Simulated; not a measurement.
# C4B4Dy2, a composed functional: a self-consistent calculation at fixed positions

Program: an electronic-structure code (development build), plane waves with its own PAW datasets. The cell matches entry 1522266 of the Crystallography Open Database, at 1.034 times its volume per atom.

## Input

Lengths are in Å, energies in eV and positions fractional. Keys for the starting density, mixing and convergence are left out.

```yaml
crystal:
  lattice:
    - [5.40156006, 0.0, 0.0]
    - [0.0, 5.40156006, 0.0]
    - [0.0, 0.0, 3.58149115]
  atoms:
    - { symbol: C, position: [0.163, 0.663, 0.5] }
    - { symbol: C, position: [0.337, 0.163, 0.5] }
    - { symbol: C, position: [0.837, 0.337, 0.5] }
    - { symbol: C, position: [0.663, 0.837, 0.5] }
    - { symbol: B, position: [0.364, 0.864, 0.5] }
    - { symbol: B, position: [0.136, 0.364, 0.5] }
    - { symbol: B, position: [0.636, 0.136, 0.5] }
    - { symbol: B, position: [0.864, 0.636, 0.5] }
    - { symbol: Dy, position: [0.0, 0.0, 0.0] }
    - { symbol: Dy, position: [0.5, 0.5, 0.0] }
kpoints:
  mp_grid: { grid: [4, 4, 5], shift: [0.0, 0.0, 0.0] }
magnetization:
  spin_polarized: false
scf:
  occupations: { method: fermi_dirac }
  lower_state_search: "off"
hamiltonian:
  pseudopotentials: { kind: paw }
  xc: { exchange: b88, correlation: lda }
basis:
  ecutwfc: 420
```

## Result

- Free energy: -23091.4873 eV per cell, -2309.1487 eV per atom (its zero depends on the PAW datasets)
- Energy extrapolated to zero smearing: -23090.9367 eV per cell
- Valence electrons: 68
- k-points at the start of the run: 18
- Spin: not polarised

Electrons near each atom are the smooth valence density's integral over a sphere (radii in Å: C 1.06, B 1.15, Dy 1.40). The spheres may overlap, only waves up to 11 Å⁻¹ are summed, and the values aren't ionic charges.

| Atom | Electrons |
|---|---|
| C 1 | 4.32 |
| C 2 | 4.32 |
| C 3 | 4.32 |
| C 4 | 4.32 |
| B 5 | 3.75 |
| B 6 | 3.75 |
| B 7 | 3.75 |
| B 8 | 3.75 |
| Dy 9 | 18.02 |
| Dy 10 | 18.02 |

Long-wave Fourier components of the smooth valence density, as its integral over the cell times exp(-iG·r), in electrons:

| h k l | d, Å | Re | Im |
|---|---|---|---|
| 1 1 0 | 3.820 | 23.0 | 0.00 |
| 1 -1 0 | 3.820 | 23.0 | 0.00 |
| 0 0 1 | 3.582 | 10.0 | 0.00 |
| 0 2 0 | 2.701 | 18.5 | 0.00 |
| 2 0 0 | 2.701 | 18.5 | 0.00 |
| 1 1 1 | 2.613 | 27.1 | 0.00 |
| 1 1 -1 | 2.613 | 27.1 | 0.00 |
| 1 -1 1 | 2.613 | 27.1 | 0.00 |
| 1 -1 -1 | 2.613 | 27.1 | 0.00 |
| 1 2 0 | 2.416 | -2.98 | 0.00 |
| 1 -2 0 | 2.416 | 2.98 | 0.00 |
| 2 1 0 | 2.416 | 2.98 | 0.00 |
| 2 -1 0 | 2.416 | -2.98 | 0.00 |
| 0 2 1 | 2.156 | 22.4 | 0.00 |

This state isn't known to be the ground state.
